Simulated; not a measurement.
# VH2, a composed functional +U: a self-consistent calculation at fixed positions

Program: an electronic-structure code (development build), plane waves with its own PAW datasets. The cell is strained, with displaced atoms. It was generated, and needn't be a real material.

## Input

Lengths are in Å, energies in eV and positions fractional. Keys for the starting density, mixing and convergence are left out.

```yaml
crystal:
  lattice:
    - [0.037606, 2.10795, 2.096604]
    - [2.178779, -0.0322, 2.166411]
    - [2.100432, 2.099409, 0.046146]
  atoms:
    - { symbol: V, position: [0.008837, 0.001284, 0.988779] }
    - { symbol: H, position: [0.247951, 0.253227, 0.23674] }
    - { symbol: H, position: [0.755269, 0.762359, 0.744176] }
kpoints:
  mp_grid: { grid: [7, 7, 7], shift: [0.0, 0.0, 0.0] }
magnetization:
  spin_polarized: true
scf:
  occupations: { method: fermi_dirac, width: 0.113 }
hamiltonian:
  pseudopotentials: { kind: paw }
  xc: { exchange: { rpw86: 0.16, rpbe: 0.84 }, correlation: pbesol }
  hubbard:
    projectors: all-electron-ortho-atomic
    sites: [{ species: V, l: d, u_eff: 3.77 }]
basis:
  ecutwfc: 420
```

## Result

- Free energy: -2952.6537 eV per cell, -984.2179 eV per atom (its zero depends on the PAW datasets)
- Energy extrapolated to zero smearing: -2952.6365 eV per cell
- Valence electrons: 15
- k-points at the start of the run: 172
- Spin: collinear
- Total spin moment of the cell: about 1.9 μB

Electrons near each atom are the smooth valence density's integral over a sphere (radii in Å: V 1.40, H 0.66). The spheres may overlap, only waves up to 11 Å⁻¹ are summed, and the values aren't ionic charges. The spin moments are the program's own, from other spheres that don't overlap.

| Atom | Electrons | Spin moment, μB |
|---|---|---|
| V 1 | 12.58 | 1.38 |
| H 2 | 0.80 | -0.01 |
| H 3 | 0.80 | -0.01 |

Eigenvalues of the Hubbard occupation matrices (spin up; spin down):

- V 1 3d: 0.36 0.38 0.40 0.95 0.95; 0.16 0.18 0.19 0.21 0.21

Long-wave Fourier components of the smooth valence density, as its integral over the cell times exp(-iG·r), in electrons:

| h k l | d, Å | Re | Im |
|---|---|---|---|
| 0 1 0 | 2.513 | 7.29 | -0.06 |
| 1 1 1 | 2.463 | 7.01 | 0.05 |
| 1 0 0 | 2.405 | 6.94 | -0.39 |
| 0 0 1 | 2.392 | 6.90 | 0.49 |
| 1 0 1 | 2.119 | 5.12 | 0.04 |
| 0 1 1 | 2.118 | 5.10 | 0.38 |
| 1 1 0 | 2.106 | 5.07 | -0.33 |
| 1 2 1 | 1.536 | 4.57 | -0.04 |
| 1 -1 0 | 1.512 | 4.44 | -0.15 |
| 0 1 -1 | 1.502 | 4.37 | -0.36 |
| 2 1 1 | 1.486 | 4.28 | -0.18 |
| 1 1 2 | 1.484 | 4.26 | 0.32 |
| 1 0 -1 | 1.454 | 4.08 | -0.48 |
| 0 2 1 | 1.304 | 2.79 | 0.15 |

This state isn't known to be the ground state.
